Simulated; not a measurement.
# BAs, a composed functional: a self-consistent calculation at fixed positions

Program: an electronic-structure code (development build), plane waves with its own PAW datasets. The cell is a known structure type with other elements put in, at an estimated volume. It was generated, and needn't be a real material.

## Input

Lengths are in Å, energies in eV and positions fractional. Keys for the starting density, mixing and convergence are left out.

```yaml
crystal:
  lattice:
    - [0.0, 2.415877, 2.415877]
    - [2.415877, 0.0, 2.415877]
    - [2.415877, 2.415877, 0.0]
  atoms:
    - { symbol: B, position: [0.0, 0.0, 0.0] }
    - { symbol: As, position: [0.5, 0.5, 0.5] }
kpoints:
  mp_grid: { grid: [6, 6, 6], shift: [0.0, 0.0, 0.0] }
magnetization:
  spin_polarized: false
scf:
  occupations: { method: fermi_dirac, width: 0.0131 }
  lower_state_search: "off"
hamiltonian:
  pseudopotentials: { kind: paw }
  xc: { exchange: rpbe, correlation: pbe }
basis:
  ecutwfc: 420
```

## Result

- Free energy: -5017.0270 eV per cell, -2508.5135 eV per atom (its zero depends on the PAW datasets)
- Energy extrapolated to zero smearing: -5017.0255 eV per cell
- Valence electrons: 18
- k-points at the start of the run: 16
- Spin: not polarised

Electrons near each atom are the smooth valence density's integral over a sphere (radii in Å: B 1.15, As 1.40). The spheres may overlap, only waves up to 11 Å⁻¹ are summed, and the values aren't ionic charges.

| Atom | Electrons |
|---|---|
| B 1 | 2.48 |
| As 2 | 13.96 |

Long-wave Fourier components of the smooth valence density, as its integral over the cell times exp(-iG·r), in electrons:

| h k l | d, Å | Re | Im |
|---|---|---|---|
| 0 0 1 | 2.790 | -8.35 | 0.00 |
| 0 1 0 | 2.790 | -8.35 | 0.00 |
| 1 0 0 | 2.790 | -8.35 | 0.00 |
| 1 1 1 | 2.790 | -8.35 | 0.00 |
| 0 1 1 | 2.416 | 9.30 | 0.00 |
| 1 0 1 | 2.416 | 9.30 | 0.00 |
| 1 1 0 | 2.416 | 9.30 | 0.00 |
| 0 1 -1 | 1.708 | 6.15 | 0.00 |
| 1 0 -1 | 1.708 | 6.15 | 0.00 |
| 1 1 2 | 1.708 | 6.15 | 0.00 |
| 1 2 1 | 1.708 | 6.15 | 0.00 |
| 1 -1 0 | 1.708 | 6.15 | 0.00 |
| 2 1 1 | 1.708 | 6.15 | 0.00 |
| 0 1 2 | 1.457 | -4.90 | 0.00 |

This state isn't known to be the ground state.
